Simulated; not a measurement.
# Se2Na2Mn2, a composed functional: a self-consistent calculation at fixed positions

Program: an electronic-structure code (development build), plane waves with its own PAW datasets. The cell is a known structure type with other elements put in, at an estimated volume. It was generated, and needn't be a real material.

## Input

Lengths are in Å, energies in eV and positions fractional. Keys for the starting density, mixing and convergence are left out.

```yaml
crystal:
  lattice:
    - [4.169717, 0.0, 0.0]
    - [0.0, 4.169717, 0.0]
    - [0.0, 0.0, 6.935969]
  atoms:
    - { symbol: Se, position: [0.25, 0.25, 0.723] }
    - { symbol: Se, position: [0.75, 0.75, 0.277] }
    - { symbol: Na, position: [0.25, 0.25, 0.151] }
    - { symbol: Na, position: [0.75, 0.75, 0.849] }
    - { symbol: Mn, position: [0.75, 0.25, 0.5], spin: 4.5 }
    - { symbol: Mn, position: [0.25, 0.75, 0.5], spin: 4.5 }
kpoints:
  mp_grid: { grid: [3, 3, 2], shift: [0, 0, 0] }
magnetization:
  spin_polarized: true
scf:
  occupations: { method: fermi_dirac }
hamiltonian:
  pseudopotentials: { kind: paw }
  xc:
    exchange: pbe
    correlation: pbe
    exx: { coeff: 0.342, omega: 0.243 }
basis:
  ecutwfc: 420
```

## Result

The hybrid ran on the mesh above. Its free energy and density were then corrected to a 4×4×3 mesh, by adding the change that a PBE run showed between the two meshes.

- Free energy: -21715.3692 eV per cell, -3619.2282 eV per atom (its zero depends on the PAW datasets)
- Valence electrons: 80
- k-points at the start of the run: 6
- Spin: collinear
- Total spin moment of the cell: about 8.1 μB

Electrons near each atom are the smooth valence density's integral over a sphere (radii in Å: Se 1.40, Na 1.40, Mn 1.40). The spheres may overlap, only waves up to 11 Å⁻¹ are summed, and the values aren't ionic charges. The spin moments are the program's own, from other spheres that don't overlap.

| Atom | Electrons | Spin moment, μB |
|---|---|---|
| Se 1 | 15.22 | 0.04 |
| Se 2 | 15.22 | 0.04 |
| Na 3 | 8.32 | -0.05 |
| Na 4 | 8.32 | -0.05 |
| Mn 5 | 14.22 | 4.06 |
| Mn 6 | 14.22 | 4.06 |

Long-wave Fourier components of the smooth valence density, as its integral over the cell times exp(-iG·r), in electrons:

| h k l | d, Å | Re | Im |
|---|---|---|---|
| 0 0 1 | 6.936 | -23.0 | 0.00 |
| 0 1 1 | 3.574 | 12.2 | 0.00 |
| 0 1 -1 | 3.574 | -12.2 | 0.00 |
| 1 0 1 | 3.574 | 12.2 | 0.00 |
| 1 0 -1 | 3.574 | -12.2 | 0.00 |
| 0 0 2 | 3.468 | -4.63 | 0.00 |
| 1 1 0 | 2.948 | -14.4 | 0.00 |
| 1 -1 0 | 2.948 | 14.4 | 0.00 |
| 1 1 1 | 2.713 | -23.5 | 0.00 |
| 1 1 -1 | 2.713 | -23.5 | 0.00 |
| 1 -1 1 | 2.713 | 23.5 | 0.00 |
| 1 -1 -1 | 2.713 | 23.5 | 0.00 |
| 0 1 2 | 2.666 | -18.5 | 0.00 |
| 0 1 -2 | 2.666 | 18.5 | 0.00 |

This state isn't known to be the ground state.
